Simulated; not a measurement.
# Se2Li4, PBE: a self-consistent calculation at fixed positions

Program: an electronic-structure code (development build), plane waves with its own PAW datasets. The cell is strained, with displaced atoms. It was generated, and needn't be a real material.

## Input

Lengths are in Å, energies in eV and positions fractional. Keys for the starting density, mixing and convergence are left out.

```yaml
crystal:
  lattice:
    - [-2.963606, -0.026842, 2.977889]
    - [2.952407, -0.011327, 2.96669]
    - [0.015515, 5.955526, -0.038169]
  atoms:
    - { symbol: Se, position: [0.023267, 0.997327, 0.991018] }
    - { symbol: Se, position: [0.551757, 0.546774, 0.491351] }
    - { symbol: Li, position: [0.927592, 0.46669, 0.280192] }
    - { symbol: Li, position: [0.496786, 0.023018, 0.822678] }
    - { symbol: Li, position: [0.865559, 0.579334, 0.780947] }
    - { symbol: Li, position: [0.57246, 0.986342, 0.219569] }
kpoints:
  mp_grid: { grid: [4, 4, 3], shift: [0.0, 0.5, 0.5] }
magnetization:
  spin_polarized: false
scf:
  occupations: { method: fermi_dirac, width: 0.0169 }
  lower_state_search: "off"
hamiltonian:
  pseudopotentials: { kind: paw }
  xc: pbe
basis:
  ecutwfc: 420
```

## Result

- Free energy: -11762.6232 eV per cell, -1960.4372 eV per atom (its zero depends on the PAW datasets)
- Energy extrapolated to zero smearing: -11762.6232 eV per cell
- Valence electrons: 44
- k-points at the start of the run: 24
- Spin: not polarised

Electrons near each atom are the smooth valence density's integral over a sphere (radii in Å: Se 1.40, Li 1.40). The spheres may overlap, only waves up to 11 Å⁻¹ are summed, and the values aren't ionic charges.

| Atom | Electrons |
|---|---|
| Se 1 | 15.26 |
| Se 2 | 15.24 |
| Li 3 | 3.18 |
| Li 4 | 2.99 |
| Li 5 | 3.23 |
| Li 6 | 2.94 |

Long-wave Fourier components of the smooth valence density, as its integral over the cell times exp(-iG·r), in electrons:

| h k l | d, Å | Re | Im |
|---|---|---|---|
| 0 0 1 | 5.955 | 1.45 | -0.19 |
| 1 0 0 | 4.201 | -0.15 | 5.86 |
| 0 1 0 | 4.185 | 0.84 | 4.52 |
| 1 0 -1 | 3.454 | 21.2 | -6.14 |
| 0 1 -1 | 3.433 | 25.3 | -4.41 |
| 0 1 1 | 3.416 | 23.8 | -1.75 |
| 1 0 1 | 3.412 | 22.3 | -4.47 |
| 0 0 2 | 2.978 | 15.4 | 4.57 |
| 1 1 0 | 2.972 | 12.9 | -8.61 |
| 1 -1 0 | 2.958 | 16.0 | -3.72 |
| 1 1 -1 | 2.673 | 0.96 | 5.03 |
| 1 -1 -1 | 2.655 | -3.38 | -2.65 |
| 1 1 1 | 2.646 | 0.35 | 4.79 |
| 1 -1 1 | 2.644 | 1.53 | -0.21 |

This state isn't known to be the ground state.
